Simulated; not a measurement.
# K2Cr4O8, a composed functional +U: a self-consistent calculation at fixed positions

Program: an electronic-structure code (development build), plane waves with its own PAW datasets. The cell is a known structure type with other elements put in, at an estimated volume. It was generated, and needn't be a real material.

## Input

Lengths are in Å, energies in eV and positions fractional. Keys for the starting density, mixing and convergence are left out.

```yaml
crystal:
  lattice:
    - [0.0, 4.63597955, 4.63597955]
    - [4.63597955, 0.0, 4.63597955]
    - [4.63597955, 4.63597955, 0.0]
  atoms:
    - { symbol: K, position: [0.125, 0.125, 0.125] }
    - { symbol: K, position: [0.875, 0.875, 0.875] }
    - { symbol: Cr, position: [0.5, 0.5, 0.5] }
    - { symbol: Cr, position: [0.0, 0.5, 0.5] }
    - { symbol: Cr, position: [0.5, 0.5, 0.0] }
    - { symbol: Cr, position: [0.5, 0.0, 0.5] }
    - { symbol: O, position: [0.261, 0.261, 0.261] }
    - { symbol: O, position: [0.283, 0.739, 0.739] }
    - { symbol: O, position: [0.261, 0.261, 0.717] }
    - { symbol: O, position: [0.739, 0.283, 0.739] }
    - { symbol: O, position: [0.717, 0.261, 0.261] }
    - { symbol: O, position: [0.739, 0.739, 0.739] }
    - { symbol: O, position: [0.261, 0.717, 0.261] }
    - { symbol: O, position: [0.739, 0.739, 0.283] }
kpoints:
  mp_grid: { grid: [4, 4, 4], shift: [0.0, 0.0, 0.0] }
magnetization:
  spin_polarized: false
scf:
  occupations: { method: fermi_dirac }
  lower_state_search: "off"
hamiltonian:
  pseudopotentials: { kind: paw }
  xc: { exchange: { rpbe: 0.16, b88: 0.84 }, correlation: vwn5 }
  hubbard:
    projectors: all-electron-ortho-atomic
    sites: [{ species: Cr, l: d, u_eff: 5.83 }]
basis:
  ecutwfc: 420
```

## Result

- Free energy: -21349.4710 eV per cell, -1524.9622 eV per atom (its zero depends on the PAW datasets)
- Energy extrapolated to zero smearing: -21349.3356 eV per cell
- Valence electrons: 122
- k-points at the start of the run: 8
- Spin: not polarised

Electrons near each atom are the smooth valence density's integral over a sphere (radii in Å: K 1.40, Cr 1.40, O 0.95). The spheres may overlap, only waves up to 11 Å⁻¹ are summed, and the values aren't ionic charges.

| Atom | Electrons |
|---|---|
| K 1 | 8.33 |
| K 2 | 8.33 |
| Cr 3 | 12.85 |
| Cr 4 | 12.85 |
| Cr 5 | 12.85 |
| Cr 6 | 12.85 |
| O 7 | 5.58 |
| O 8 | 5.58 |
| O 9 | 5.58 |
| O 10 | 5.58 |
| O 11 | 5.58 |
| O 12 | 5.58 |
| O 13 | 5.58 |
| O 14 | 5.58 |

Eigenvalues of the Hubbard occupation matrices (for one spin):

- Cr 3 3d: 0.11 0.11 0.46 0.46 0.98
- Cr 4 3d: 0.11 0.11 0.46 0.46 0.98
- Cr 5 3d: 0.11 0.11 0.46 0.46 0.98
- Cr 6 3d: 0.11 0.11 0.46 0.46 0.98

Long-wave Fourier components of the smooth valence density, as its integral over the cell times exp(-iG·r), in electrons:

| h k l | d, Å | Re | Im |
|---|---|---|---|
| 0 0 1 | 5.353 | -18.0 | 0.00 |
| 0 1 0 | 5.353 | -18.0 | 0.00 |
| 1 0 0 | 5.353 | -18.0 | 0.00 |
| 1 1 1 | 5.353 | 18.0 | 0.00 |
| 0 1 -1 | 3.278 | 12.1 | 0.00 |
| 1 0 -1 | 3.278 | 12.1 | 0.00 |
| 1 1 2 | 3.278 | -12.1 | 0.00 |
| 1 2 1 | 3.278 | -12.1 | 0.00 |
| 1 -1 0 | 3.278 | 12.1 | 0.00 |
| 2 1 1 | 3.278 | -12.1 | 0.00 |
| 0 1 2 | 2.796 | -23.0 | 0.00 |
| 0 2 1 | 2.796 | -23.0 | 0.00 |
| 1 0 2 | 2.796 | -23.0 | 0.00 |
| 1 1 -1 | 2.796 | 23.0 | 0.00 |

A later search on this cell and these settings reached a state 115 meV per atom lower, so the state above isn't the ground state.
